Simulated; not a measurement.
# K2Cl2O6, r2SCAN: a self-consistent calculation at fixed positions

Program: an electronic-structure code (development build), plane waves with its own PAW datasets. The cell matches entry 2106873 of the Crystallography Open Database, at 1.050 times its volume per atom.

## Input

Lengths are in Å, energies in eV and positions fractional. Keys for the starting density, mixing and convergence are left out.

```yaml
crystal:
  lattice:
    - [4.705169, 0.0, 0.0]
    - [0.0, 5.658397, 0.0]
    - [2.231175, 0.0, 6.720505]
  atoms:
    - { symbol: K, position: [0.6469, 0.25, 0.7086] }
    - { symbol: K, position: [0.3531, 0.75, 0.2914] }
    - { symbol: Cl, position: [0.9465, 0.25, 0.1745] }
    - { symbol: Cl, position: [0.0535, 0.75, 0.8255] }
    - { symbol: O, position: [0.2844, 0.25, 0.1165] }
    - { symbol: O, position: [0.7156, 0.75, 0.8835] }
    - { symbol: O, position: [0.8399, 0.4639, 0.3057] }
    - { symbol: O, position: [0.1601, 0.9639, 0.6943] }
    - { symbol: O, position: [0.1601, 0.5361, 0.6943] }
    - { symbol: O, position: [0.8399, 0.0361, 0.3057] }
kpoints:
  mp_grid: { grid: [4, 3, 3], shift: [0.5, 0.5, 0.0] }
magnetization:
  spin_polarized: false
scf:
  occupations: { method: fermi_dirac }
  lower_state_search: "off"
hamiltonian:
  pseudopotentials: { kind: paw }
  xc: r2scan
basis:
  ecutwfc: 500
```

## Result

- Free energy: -8655.8978 eV per cell, -865.5898 eV per atom (its zero depends on the PAW datasets)
- Energy extrapolated to zero smearing: -8655.8978 eV per cell
- Valence electrons: 68
- k-points at the start of the run: 12
- Spin: not polarised

Electrons near each atom are the smooth valence density's integral over a sphere (radii in Å: K 1.40, Cl 1.28, O 0.95). The spheres may overlap, only waves up to 11 Å⁻¹ are summed, and the values aren't ionic charges.

| Atom | Electrons |
|---|---|
| K 1 | 7.82 |
| K 2 | 7.82 |
| Cl 3 | 8.73 |
| Cl 4 | 8.73 |
| O 5 | 5.85 |
| O 6 | 5.85 |
| O 7 | 5.86 |
| O 8 | 5.86 |
| O 9 | 5.86 |
| O 10 | 5.86 |

Long-wave Fourier components of the smooth valence density, as its integral over the cell times exp(-iG·r), in electrons:

| h k l | d, Å | Re | Im |
|---|---|---|---|
| 0 0 1 | 6.721 | 2.01 | 0.00 |
| 1 0 0 | 4.465 | 9.90 | 0.00 |
| 1 0 1 | 4.415 | 3.00 | 0.00 |
| 0 1 1 | 4.329 | -6.96 | 0.00 |
| 0 1 -1 | 4.329 | 6.96 | 0.00 |
| 1 1 0 | 3.505 | 5.86 | 0.00 |
| 1 -1 0 | 3.505 | -5.86 | 0.00 |
| 1 1 1 | 3.481 | -23.1 | 0.00 |
| 1 -1 1 | 3.481 | 23.1 | 0.00 |
| 0 0 2 | 3.360 | -27.2 | 0.00 |
| 1 0 -1 | 3.274 | -2.70 | 0.00 |
| 1 0 2 | 3.216 | -18.7 | 0.00 |
| 0 1 2 | 2.889 | -15.8 | 0.00 |
| 0 1 -2 | 2.889 | 15.8 | 0.00 |

This state isn't known to be the ground state.
